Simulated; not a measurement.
# Sr, a composed functional: a self-consistent calculation at fixed positions

Program: an electronic-structure code (development build), plane waves with its own PAW datasets. The system is an isolated atom, molecule or cluster in a periodic box.

## Input

Lengths are in Å, energies in eV and positions fractional. Keys for the starting density, mixing and convergence are left out.

```yaml
crystal:
  lattice:
    - [9.382841, 0.0, 0.0]
    - [0.0, 10.897532, 0.0]
    - [0.0, 0.0, 11.269217]
  atoms:
    - { symbol: Sr, position: [0.084792, 0.262796, 0.130574] }
kpoints:
  mp_grid: { grid: [1, 1, 1], shift: [0.0, 0.0, 0.0] }
magnetization:
  spin_polarized: false
scf:
  occupations: { method: fermi_dirac }
  lower_state_search: "off"
hamiltonian:
  pseudopotentials: { kind: paw }
  xc:
    exchange: { pbe: { weight: 1.0, kappa: 0.887, mu: 0.2186 } }
    correlation: pbe
basis:
  ecutwfc: 420
```

## Result

- Free energy: -3543.3838 eV per cell, -3543.3838 eV per atom (its zero depends on the PAW datasets)
- Energy extrapolated to zero smearing: -3543.3838 eV per cell
- Valence electrons: 10
- k-points at the start of the run: 1
- Spin: not polarised

Electrons near each atom are the smooth valence density's integral over a sphere (radii in Å: Sr 1.40). The spheres may overlap, only waves up to 11 Å⁻¹ are summed, and the values aren't ionic charges.

| Atom | Electrons |
|---|---|
| Sr 1 | 7.87 |

Long-wave Fourier components of the smooth valence density, as its integral over the cell times exp(-iG·r), in electrons:

| h k l | d, Å | Re | Im |
|---|---|---|---|
| 0 0 1 | 11.269 | 6.25 | -6.70 |
| 0 1 0 | 10.898 | -0.73 | -9.07 |
| 1 0 0 | 9.383 | 7.58 | -4.47 |
| 0 1 1 | 7.834 | -6.60 | -5.23 |
| 0 1 -1 | 7.834 | 5.68 | -6.22 |
| 1 0 1 | 7.211 | 1.77 | -7.98 |
| 1 0 -1 | 7.211 | 7.84 | 2.32 |
| 1 1 0 | 7.110 | -4.68 | -6.66 |
| 1 -1 0 | 7.110 | 3.56 | 7.32 |
| 1 1 1 | 6.013 | -7.54 | -1.04 |
| 1 1 -1 | 6.013 | 1.57 | -7.45 |
| 1 -1 1 | 6.013 | 7.28 | 2.24 |
| 1 -1 -1 | 6.013 | -2.74 | 7.11 |
| 0 0 2 | 5.635 | -0.52 | -7.39 |

This state isn't known to be the ground state.
